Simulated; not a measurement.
# Ni2Ti2O6, r2SCAN: a self-consistent calculation at fixed positions

Program: an electronic-structure code (development build), plane waves with its own PAW datasets. The cell is a slab in vacuum. It was generated, and needn't be a real material.

## Input

Lengths are in Å, energies in eV and positions fractional. Keys for the starting density, mixing and convergence are left out.

```yaml
crystal:
  lattice:
    - [5.125284, 0.0, 0.0]
    - [2.613475, 4.919859, 0.0]
    - [0.0, 0.0, 16.406768]
  atoms:
    - { symbol: Ni, position: [0.662161, 0.029457, 0.021037], spin: -1.68 }
    - { symbol: Ni, position: [0.201791, 0.838938, 0.080922], spin: -1.68 }
    - { symbol: Ti, position: [0.494204, 0.268526, 0.227428], spin: -3.0 }
    - { symbol: Ti, position: [0.925627, 0.409451, 0.152073], spin: -3.0 }
    - { symbol: O, position: [0.690633, 0.632474, 0.070931], spin: 0.6 }
    - { symbol: O, position: [0.710728, 0.464876, 0.250425], spin: 0.6 }
    - { symbol: O, position: [0.212072, 0.567986, 0.183133], spin: 0.6 }
    - { symbol: O, position: [0.172513, 0.24634, 0.032276], spin: 0.6 }
    - { symbol: O, position: [0.83553, 0.142702, 0.128819], spin: 0.6 }
    - { symbol: O, position: [0.276434, 0.075323, 0.210307], spin: 0.6 }
kpoints:
  mp_grid: { grid: [4, 4, 1], shift: [0.0, 0.5, 0.0] }
magnetization:
  spin_polarized: true
scf:
  occupations: { method: fermi_dirac }
  lower_state_search: "off"
hamiltonian:
  pseudopotentials: { kind: paw }
  xc: r2scan
basis:
  ecutwfc: 500
```

## Result

- Free energy: -20109.4888 eV per cell, -2010.9489 eV per atom (its zero depends on the PAW datasets)
- Valence electrons: 96
- Spin: collinear
- Total spin moment of the cell: about -4.0 μB

Electrons near each atom are the smooth valence density's integral over a sphere (radii in Å: Ni 1.38, Ti 1.40, O 0.95). The spheres may overlap, only waves up to 11 Å⁻¹ are summed, and the values aren't ionic charges. The spin moments are the program's own, from other spheres that don't overlap.

| Atom | Electrons | Spin moment, μB |
|---|---|---|
| Ni 1 | 16.80 | -1.47 |
| Ni 2 | 16.95 | -1.58 |
| Ti 3 | 11.66 | -0.01 |
| Ti 4 | 12.09 | 0.00 |
| O 5 | 5.62 | -0.14 |
| O 6 | 5.68 | -0.01 |
| O 7 | 5.72 | -0.02 |
| O 8 | 5.43 | -0.45 |
| O 9 | 5.76 | -0.09 |
| O 10 | 5.63 | -0.07 |

Long-wave Fourier components of the smooth valence density, as the integral over the cell of the density times exp(-iG·r), in electrons:

| h k l | d, Å | Re | Im |
|---|---|---|---|
| 0 0 1 | 16.407 | 60.8 | -57.5 |
| 0 0 2 | 8.203 | 5.24 | -52.2 |
| 0 0 3 | 5.469 | -5.37 | -16.9 |
| 0 1 0 | 4.920 | 9.08 | -11.1 |
| 0 1 1 | 4.713 | 5.15 | 5.68 |
| 0 1 -1 | 4.713 | 27.1 | -5.55 |
| 1 1 0 | 4.565 | 3.86 | 0.62 |
| 1 0 0 | 4.526 | -1.97 | 1.65 |
| 1 1 1 | 4.398 | -2.63 | -3.33 |
| 1 1 -1 | 4.398 | 5.35 | 7.88 |
| 1 0 1 | 4.363 | -0.36 | 2.51 |
| 1 0 -1 | 4.363 | 4.79 | 1.45 |
| 0 1 2 | 4.219 | 24.5 | 10.6 |
| 0 1 -2 | 4.219 | 23.5 | 16.4 |

This state isn't known to be the ground state.
